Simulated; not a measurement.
# Ba3In2Cl2O5, PBE: a self-consistent calculation at fixed positions

Program: an electronic-structure code (development build), plane waves with its own PAW datasets. The cell is a known structure type with other elements put in, at an estimated volume. It was generated, and needn't be a real material.

## Input

Lengths are in Å, energies in eV and positions fractional. Keys for the starting density, mixing and convergence are left out.

```yaml
crystal:
  lattice:
    - [0.0, 4.21425, 0.0]
    - [4.21425, 0.0, 0.0]
    - [2.107125, 2.107125, -12.804996]
  atoms:
    - { symbol: Ba, position: [0.5, 0.5, 0.0] }
    - { symbol: Ba, position: [0.3448, 0.3448, 0.3104] }
    - { symbol: Ba, position: [0.6552, 0.6552, 0.6896] }
    - { symbol: In, position: [0.0794, 0.0794, 0.8412] }
    - { symbol: In, position: [0.9206, 0.9206, 0.1588] }
    - { symbol: Cl, position: [0.2048, 0.2048, 0.5904] }
    - { symbol: Cl, position: [0.7952, 0.7952, 0.4096] }
    - { symbol: O, position: [0.5896, 0.0896, 0.8208] }
    - { symbol: O, position: [0.0896, 0.5896, 0.8208] }
    - { symbol: O, position: [0.4104, 0.9104, 0.1792] }
    - { symbol: O, position: [0.9104, 0.4104, 0.1792] }
    - { symbol: O, position: [0.0, 0.0, 0.0] }
kpoints:
  mp_grid: { grid: [4, 4, 2], shift: [0.0, 0.0, 0.0] }
magnetization:
  spin_polarized: false
scf:
  occupations: { method: fermi_dirac }
  lower_state_search: "off"
hamiltonian:
  pseudopotentials: { kind: paw }
  xc: pbe
basis:
  ecutwfc: 420
```

## Result

- Free energy: -34054.3343 eV per cell, -2837.8612 eV per atom (its zero depends on the PAW datasets)
- Energy extrapolated to zero smearing: -34054.3342 eV per cell
- Valence electrons: 100
- k-points at the start of the run: 14
- Spin: not polarised

Electrons near each atom are the smooth valence density's integral over a sphere (radii in Å: Ba 1.40, In 1.40, Cl 1.28, O 0.95). The spheres may overlap, only waves up to 11 Å⁻¹ are summed, and the values aren't ionic charges.

| Atom | Electrons |
|---|---|
| Ba 1 | 7.34 |
| Ba 2 | 7.40 |
| Ba 3 | 7.40 |
| In 4 | 11.80 |
| In 5 | 11.80 |
| Cl 6 | 6.23 |
| Cl 7 | 6.23 |
| O 8 | 5.67 |
| O 9 | 5.67 |
| O 10 | 5.67 |
| O 11 | 5.67 |
| O 12 | 5.71 |

Long-wave Fourier components of the smooth valence density, as its integral over the cell times exp(-iG·r), in electrons:

| h k l | d, Å | Re | Im |
|---|---|---|---|
| 0 0 1 | 12.805 | 20.7 | 0.00 |
| 0 0 2 | 6.402 | -16.2 | 0.00 |
| 0 0 3 | 4.268 | -17.2 | 0.00 |
| 0 1 0 | 4.158 | 13.0 | 0.00 |
| 0 1 1 | 4.158 | 13.0 | 0.00 |
| 1 0 0 | 4.158 | 13.0 | 0.00 |
| 1 0 1 | 4.158 | 13.0 | 0.00 |
| 0 1 2 | 3.779 | 4.22 | 0.00 |
| 0 1 -1 | 3.779 | 4.22 | 0.00 |
| 1 0 2 | 3.779 | 4.22 | 0.00 |
| 1 0 -1 | 3.779 | 4.22 | 0.00 |
| 0 1 3 | 3.254 | -5.32 | 0.00 |
| 0 1 -2 | 3.254 | -5.32 | 0.00 |
| 1 0 3 | 3.254 | -5.32 | 0.00 |

This state isn't known to be the ground state.
